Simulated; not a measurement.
# Cu2Zn2, PBE: a self-consistent calculation at fixed positions

Program: an electronic-structure code (development build), plane waves with its own PAW datasets. The cell is a crystal's, with a point defect. It was generated, and needn't be a real material.

## Input

Lengths are in Å, energies in eV and positions fractional. Keys for the starting density, mixing and convergence are left out.

```yaml
crystal:
  lattice:
    - [5.728345, 0.054194, -0.068822]
    - [0.027097, 2.999583, -0.012542]
    - [-0.034411, -0.012542, 2.835567]
  atoms:
    - { symbol: Cu, position: [0.022157, 0.020616, 0.98066] }
    - { symbol: Zn, position: [0.501722, 0.981478, 0.89708] }
    - { symbol: Zn, position: [0.238398, 0.48652, 0.456011] }
    - { symbol: Cu, position: [0.72673, 0.591363, 0.407307] }
kpoints:
  mp_grid: { grid: [3, 6, 6], shift: [0.5, 0.5, 0.5] }
magnetization:
  spin_polarized: false
scf:
  occupations: { method: fermi_dirac }
  lower_state_search: "off"
hamiltonian:
  pseudopotentials: { kind: paw }
  xc: pbe
basis:
  ecutwfc: 420
```

## Result

- Free energy: -19887.9037 eV per cell, -4971.9759 eV per atom (its zero depends on the PAW datasets)
- Energy extrapolated to zero smearing: -19887.8961 eV per cell
- Valence electrons: 62
- k-points at the start of the run: 54
- Spin: not polarised

Electrons near each atom are the smooth valence density's integral over a sphere (radii in Å: Cu 1.40, Zn 1.40). The spheres may overlap, only waves up to 11 Å⁻¹ are summed, and the values aren't ionic charges.

| Atom | Electrons |
|---|---|
| Cu 1 | 18.80 |
| Zn 2 | 11.80 |
| Zn 3 | 11.71 |
| Cu 4 | 18.81 |

Long-wave Fourier components of the smooth valence density, as its integral over the cell times exp(-iG·r), in electrons:

| h k l | d, Å | Re | Im |
|---|---|---|---|
| 1 0 0 | 5.726 | 4.88 | 4.35 |
| 0 1 0 | 2.999 | 2.20 | 6.33 |
| 2 0 0 | 2.863 | 0.14 | -9.47 |
| 0 0 1 | 2.835 | 0.89 | -3.40 |
| 1 1 0 | 2.677 | -1.54 | -9.25 |
| 1 -1 0 | 2.637 | 15.1 | -1.57 |
| 1 0 -1 | 2.565 | 2.80 | -3.46 |
| 1 0 1 | 2.517 | 13.5 | -7.56 |
| 2 1 0 | 2.090 | 34.9 | -5.79 |
| 0 1 -1 | 2.069 | 27.9 | -18.1 |
| 2 -1 0 | 2.052 | 31.8 | 6.58 |
| 0 1 1 | 2.052 | 33.9 | 6.75 |
| 2 0 -1 | 2.039 | 33.1 | -12.6 |
| 2 0 1 | 1.991 | 29.2 | 13.2 |

This state isn't known to be the ground state.
